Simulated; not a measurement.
# Eu2Ge2Se8Cd2, PBE: a self-consistent calculation at fixed positions

Program: an electronic-structure code (development build), plane waves with its own PAW datasets. The cell is strained, with displaced atoms. It was generated, and needn't be a real material.

## Input

Lengths are in Å, energies in eV and positions fractional. Keys for the starting density, mixing and convergence are left out.

```yaml
crystal:
  lattice:
    - [-10.803576, -0.00845, 0.002451]
    - [-0.004936, -5.518058, 3.46398]
    - [0.003415, 5.472733, 3.391806]
  atoms:
    - { symbol: Eu, position: [0.48805, 0.666043, 0.66227] }
    - { symbol: Eu, position: [0.990788, 0.641498, 0.660554] }
    - { symbol: Ge, position: [0.250596, 0.959553, 0.35796] }
    - { symbol: Ge, position: [0.754833, 0.379308, 0.9202] }
    - { symbol: Se, position: [0.254549, 0.295627, 0.444272] }
    - { symbol: Se, position: [0.753732, 0.478835, 0.336434] }
    - { symbol: Se, position: [0.418931, 0.704852, 0.178219] }
    - { symbol: Se, position: [0.564031, 0.161654, 0.753654] }
    - { symbol: Se, position: [0.079791, 0.715027, 0.183592] }
    - { symbol: Se, position: [0.92547, 0.183481, 0.679528] }
    - { symbol: Se, position: [0.770966, 0.752172, 0.914023] }
    - { symbol: Se, position: [0.266433, 0.928991, 0.757797] }
    - { symbol: Cd, position: [0.256499, 0.341106, 0.027374] }
    - { symbol: Cd, position: [0.760609, 0.026822, 0.380201] }
kpoints:
  mp_grid: { grid: [2, 3, 3], shift: [0.0, 0.5, 0.5] }
magnetization:
  spin_polarized: false
scf:
  occupations: { method: fermi_dirac }
  lower_state_search: "off"
hamiltonian:
  pseudopotentials: { kind: paw }
  xc: pbe
basis:
  ecutwfc: 420
```

## Result

- Free energy: -86380.6274 eV per cell, -6170.0448 eV per atom (its zero depends on the PAW datasets)
- Energy extrapolated to zero smearing: -86379.6768 eV per cell
- Valence electrons: 230
- k-points at the start of the run: 10
- Spin: not polarised

Electrons near each atom are the smooth valence density's integral over a sphere (radii in Å: Eu 1.40, Ge 1.40, Se 1.40, Cd 1.40). The spheres may overlap, only waves up to 11 Å⁻¹ are summed, and the values aren't ionic charges.

| Atom | Electrons |
|---|---|
| Eu 1 | 14.65 |
| Eu 2 | 14.68 |
| Ge 3 | 13.44 |
| Ge 4 | 12.98 |
| Se 5 | 15.39 |
| Se 6 | 14.96 |
| Se 7 | 15.00 |
| Se 8 | 14.93 |
| Se 9 | 14.98 |
| Se 10 | 15.08 |
| Se 11 | 15.05 |
| Se 12 | 15.08 |
| Cd 13 | 18.67 |
| Cd 14 | 18.64 |

Long-wave Fourier components of the smooth valence density, as the integral over the cell of the density times exp(-iG·r), in electrons:

| h k l | d, Å | Re | Im |
|---|---|---|---|
| 1 0 0 | 10.804 | 0.83 | -2.24 |
| 0 1 0 | 5.851 | -3.96 | 7.23 |
| 0 0 1 | 5.782 | -8.82 | 10.8 |
| 0 1 -1 | 5.495 | -33.8 | 0.91 |
| 2 0 0 | 5.402 | -53.9 | 17.5 |
| 1 1 0 | 5.148 | 1.07 | -7.13 |
| 1 -1 0 | 5.143 | -7.13 | -7.82 |
| 1 0 -1 | 5.099 | 9.90 | 0.42 |
| 1 0 1 | 5.097 | -21.0 | -5.50 |
| 1 1 -1 | 4.901 | -17.8 | 10.9 |
| 1 -1 1 | 4.895 | 13.5 | -15.4 |
| 2 1 0 | 3.971 | -16.4 | 33.9 |
| 2 -1 0 | 3.967 | -10.8 | -35.1 |
| 2 0 -1 | 3.948 | -4.10 | -39.8 |

This state isn't known to be the ground state. Spin polarisation was switched off, and a magnetic state may lie much lower.
